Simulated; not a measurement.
# ScRh2AuB, HSE06: a self-consistent calculation at fixed positions

Program: an electronic-structure code (development build), plane waves with its own PAW datasets. The cell is a crystal's, with a point defect. It was generated, and needn't be a real material.

## Input

Lengths are in Å, energies in eV and positions fractional. Keys for the starting density, mixing and convergence are left out.

```yaml
crystal:
  lattice:
    - [4.372762, 0.077861, -0.10121]
    - [0.077861, 4.297115, -0.047835]
    - [-0.10121, -0.047835, 4.231163]
  atoms:
    - { symbol: Sc, position: [0.000282, 0.030037, 0.918783], spin: 0.0 }
    - { symbol: Rh, position: [0.021827, 0.549622, 0.581608], spin: 1.0 }
    - { symbol: Au, position: [0.47207, 0.056605, 0.526992], spin: 0.0 }
    - { symbol: Rh, position: [0.523683, 0.461873, 0.001054], spin: 1.0 }
    - { symbol: B, position: [0.512072, 0.467222, 0.551061], spin: 0.0 }
kpoints:
  mp_grid: { grid: [3, 3, 3], shift: [0, 0, 0] }
magnetization:
  spin_polarized: true
scf:
  occupations: { method: gaussian, width: 0.057 }
hamiltonian:
  pseudopotentials: { kind: paw }
  xc: hse06
basis:
  ecutwfc: 420
```

## Result

The hybrid ran on the mesh above. Its free energy and density were then corrected to a 4×4×4 mesh, by adding the change that a PBE run showed between the two meshes.

- Free energy: -28254.3826 eV per cell, -5650.8765 eV per atom (its zero depends on the PAW datasets)
- Valence electrons: 67
- k-points at the start of the run: 14
- Spin: collinear, with every site's spin moment under 0.01 μB

Electrons near each atom are the smooth valence density's integral over a sphere (radii in Å: Sc 1.40, Rh 1.40, Au 1.40, B 1.15). The spheres may overlap, only waves up to 11 Å⁻¹ are summed, and the values aren't ionic charges.

| Atom | Electrons |
|---|---|
| Sc 1 | 9.53 |
| Rh 2 | 16.43 |
| Au 3 | 18.32 |
| Rh 4 | 16.52 |
| B 5 | 3.80 |

Long-wave Fourier components of the smooth valence density, as its integral over the cell times exp(-iG·r), in electrons:

| h k l | d, Å | Re | Im |
|---|---|---|---|
| 1 0 0 | 4.367 | -8.61 | -2.30 |
| 0 1 0 | 4.294 | -6.20 | -6.16 |
| 0 0 1 | 4.227 | -7.69 | 13.6 |
| 1 1 0 | 3.117 | -3.19 | 7.04 |
| 1 0 -1 | 3.110 | -2.99 | -1.22 |
| 0 1 -1 | 3.045 | -5.58 | -1.64 |
| 1 -1 0 | 3.010 | -3.43 | -11.2 |
| 0 1 1 | 2.981 | -6.06 | -2.69 |
| 1 0 1 | 2.969 | -0.84 | 10.7 |
| 1 1 -1 | 2.569 | 31.6 | -2.67 |
| 1 -1 -1 | 2.472 | 26.2 | 6.76 |
| 1 1 1 | 2.453 | 26.5 | -7.90 |
| 1 -1 1 | 2.432 | 28.1 | 0.97 |
| 2 0 0 | 2.183 | 27.3 | -1.65 |

This state isn't known to be the ground state.
